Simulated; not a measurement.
# LaB6, r2SCAN: a self-consistent calculation at fixed positions

Program: an electronic-structure code (development build), plane waves with its own PAW datasets. The cell is strained, with displaced atoms. It was generated, and needn't be a real material.

## Input

Lengths are in Å, energies in eV and positions fractional. Keys for the starting density, mixing and convergence are left out.

```yaml
crystal:
  lattice:
    - [4.017974, -0.040919, -0.028738]
    - [-0.040919, 4.029121, -0.14942]
    - [-0.028738, -0.14942, 4.016317]
  atoms:
    - { symbol: La, position: [0.013074, 0.994149, 0.004379] }
    - { symbol: B, position: [0.558731, 0.519297, 0.17617] }
    - { symbol: B, position: [0.475493, 0.503434, 0.760738] }
    - { symbol: B, position: [0.218692, 0.491793, 0.506943] }
    - { symbol: B, position: [0.821386, 0.528504, 0.526896] }
    - { symbol: B, position: [0.520397, 0.177349, 0.53292] }
    - { symbol: B, position: [0.529197, 0.816665, 0.483764] }
kpoints:
  mp_grid: { grid: [5, 5, 5], shift: [0.0, 0.0, 0.0] }
magnetization:
  spin_polarized: false
scf:
  occupations: { method: gaussian, width: 0.0112 }
  lower_state_search: "off"
hamiltonian:
  pseudopotentials: { kind: paw }
  xc: r2scan
basis:
  ecutwfc: 500
```

## Result

- Free energy: -7205.3871 eV per cell, -1029.3410 eV per atom (its zero depends on the PAW datasets)
- Energy extrapolated to zero smearing: -7205.3870 eV per cell
- Valence electrons: 29
- k-points at the start of the run: 63
- Spin: not polarised

Electrons near each atom are the smooth valence density's integral over a sphere (radii in Å: La 1.40, B 1.15). The spheres may overlap, only waves up to 11 Å⁻¹ are summed, and the values aren't ionic charges.

| Atom | Electrons |
|---|---|
| La 1 | 8.31 |
| B 2 | 3.44 |
| B 3 | 4.21 |
| B 4 | 3.91 |
| B 5 | 3.77 |
| B 6 | 3.84 |
| B 7 | 4.01 |

Long-wave Fourier components of the smooth valence density, as its integral over the cell times exp(-iG·r), in electrons:

| h k l | d, Å | Re | Im |
|---|---|---|---|
| 0 1 0 | 4.020 | -0.28 | 0.82 |
| 1 0 0 | 4.017 | -0.57 | 0.37 |
| 0 0 1 | 4.008 | -0.91 | 0.71 |
| 0 1 -1 | 2.950 | 4.28 | 0.56 |
| 1 -1 0 | 2.872 | 4.63 | -0.24 |
| 1 0 -1 | 2.859 | 4.29 | 0.01 |
| 1 0 1 | 2.816 | 5.10 | -0.76 |
| 1 1 0 | 2.812 | 3.66 | -0.18 |
| 0 1 1 | 2.738 | 4.47 | -0.54 |
| 1 -1 1 | 2.382 | 4.13 | -0.61 |
| 1 1 -1 | 2.373 | 5.41 | -0.68 |
| 1 -1 -1 | 2.289 | 3.71 | -0.54 |
| 1 1 1 | 2.237 | 3.20 | -0.40 |
| 0 2 0 | 2.010 | 2.98 | -0.24 |

This state isn't known to be the ground state.
